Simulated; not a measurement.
# RbO6Bi, r2SCAN: a self-consistent calculation at fixed positions

Program: an electronic-structure code (development build), plane waves with its own PAW datasets. The cell is a known structure type with other elements put in, then strained and with its atoms displaced. It was generated, and needn't be a real material.

## Input

Lengths are in Å, energies in eV and positions fractional. Keys for the starting density, mixing and convergence are left out.

```yaml
crystal:
  lattice:
    - [3.822846, 2.165335, 2.712341]
    - [-3.763114, 2.141516, 2.646238]
    - [0.009238, -4.318864, 2.689252]
  atoms:
    - { symbol: Rb, position: [0.508876, 0.512225, 0.509923] }
    - { symbol: O, position: [0.717461, 0.787635, 0.124228] }
    - { symbol: O, position: [0.100811, 0.715031, 0.787231] }
    - { symbol: O, position: [0.782846, 0.093859, 0.716661] }
    - { symbol: O, position: [0.280098, 0.207598, 0.91327] }
    - { symbol: O, position: [0.905917, 0.284621, 0.210471] }
    - { symbol: O, position: [0.226848, 0.902492, 0.292833] }
    - { symbol: Bi, position: [0.998085, 0.99486, 0.985608] }
kpoints:
  mp_grid: { grid: [4, 4, 4], shift: [0.0, 0.0, 0.0] }
magnetization:
  spin_polarized: false
scf:
  occupations: { method: gaussian, width: 0.1734 }
  lower_state_search: "off"
hamiltonian:
  pseudopotentials: { kind: paw }
  xc: r2scan
basis:
  ecutwfc: 500
```

## Result

- Free energy: -19076.9782 eV per cell, -2384.6223 eV per atom (its zero depends on the PAW datasets)
- Energy extrapolated to zero smearing: -19076.8407 eV per cell
- Valence electrons: 60
- k-points at the start of the run: 36
- Spin: not polarised

Electrons near each atom are the smooth valence density's integral over a sphere (radii in Å: Rb 1.40, O 0.95, Bi 1.40). The spheres may overlap, only waves up to 11 Å⁻¹ are summed, and the values aren't ionic charges.

| Atom | Electrons |
|---|---|
| Rb 1 | 7.47 |
| O 2 | 5.47 |
| O 3 | 5.58 |
| O 4 | 5.57 |
| O 5 | 5.58 |
| O 6 | 5.46 |
| O 7 | 5.39 |
| Bi 8 | 14.73 |

Long-wave Fourier components of the smooth valence density, as its integral over the cell times exp(-iG·r), in electrons:

| h k l | d, Å | Re | Im |
|---|---|---|---|
| 1 0 0 | 5.119 | 13.4 | 0.25 |
| 0 0 1 | 5.051 | 13.2 | 0.59 |
| 0 1 0 | 5.028 | 14.0 | 0.99 |
| 1 -1 0 | 3.792 | 12.3 | 0.21 |
| 1 0 -1 | 3.761 | 12.7 | -1.61 |
| 0 1 -1 | 3.740 | 12.2 | -1.53 |
| 1 0 1 | 3.450 | 15.5 | 0.30 |
| 1 1 0 | 3.412 | 14.3 | -0.60 |
| 0 1 1 | 3.410 | 14.7 | -0.48 |
| 1 -1 1 | 3.041 | 9.38 | -0.01 |
| 1 -1 -1 | 3.024 | 8.69 | -0.63 |
| 1 1 -1 | 2.999 | 9.64 | -1.29 |
| 1 1 1 | 2.682 | -16.1 | 2.63 |
| 2 0 0 | 2.560 | -2.09 | 0.02 |

This state isn't known to be the ground state.
